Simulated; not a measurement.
# OAl, PBE: a self-consistent calculation at fixed positions

Program: an electronic-structure code (development build), plane waves with its own PAW datasets. The system is an isolated atom, molecule or cluster in a periodic box.

## Input

Lengths are in Å, energies in eV and positions fractional. Keys for the starting density, mixing and convergence are left out.

```yaml
crystal:
  lattice:
    - [8.440431, 0.0, 0.0]
    - [0.0, 9.681523, 0.0]
    - [0.0, 0.0, 7.651241]
  atoms:
    - { symbol: O, position: [0.023998, 0.60139, 0.702637] }
    - { symbol: Al, position: [0.310608, 0.650491, 0.644129] }
kpoints:
  mp_grid: { grid: [1, 1, 1], shift: [0.0, 0.0, 0.0] }
magnetization:
  spin_polarized: false
scf:
  occupations: { method: fermi_dirac }
  lower_state_search: "off"
hamiltonian:
  pseudopotentials: { kind: paw }
  xc: pbe
basis:
  ecutwfc: 420
```

## Result

- Free energy: -1098.8409 eV per cell, -549.4204 eV per atom (its zero depends on the PAW datasets)
- Energy extrapolated to zero smearing: -1098.7128 eV per cell
- Valence electrons: 9
- k-points at the start of the run: 1
- Spin: not polarised

Electrons near each atom are the smooth valence density's integral over a sphere (radii in Å: O 0.95, Al 1.40). The spheres may overlap, only waves up to 11 Å⁻¹ are summed, and the values aren't ionic charges.

| Atom | Electrons |
|---|---|
| O 1 | 5.22 |
| Al 2 | 1.45 |

Long-wave Fourier components of the smooth valence density, as its integral over the cell times exp(-iG·r), in electrons:

| h k l | d, Å | Re | Im |
|---|---|---|---|
| 0 1 0 | 9.681 | -6.25 | 5.46 |
| 1 0 0 | 8.440 | 5.27 | -2.73 |
| 0 0 1 | 7.651 | -3.01 | 7.35 |
| 1 1 0 | 6.362 | -2.50 | 4.51 |
| 1 -1 0 | 6.362 | -6.10 | -1.26 |
| 0 1 1 | 6.003 | -2.41 | -7.13 |
| 0 1 -1 | 6.003 | 6.39 | 3.36 |
| 1 0 1 | 5.669 | 0.71 | 6.09 |
| 1 0 -1 | 5.669 | -3.21 | -3.81 |
| 1 1 1 | 4.892 | -3.65 | -3.99 |
| 1 1 -1 | 4.892 | 4.28 | 1.41 |
| 1 -1 1 | 4.892 | 3.41 | -5.22 |
| 1 -1 -1 | 4.892 | 0.32 | 5.24 |
| 0 2 0 | 4.841 | 1.15 | -6.58 |

This state isn't known to be the ground state.
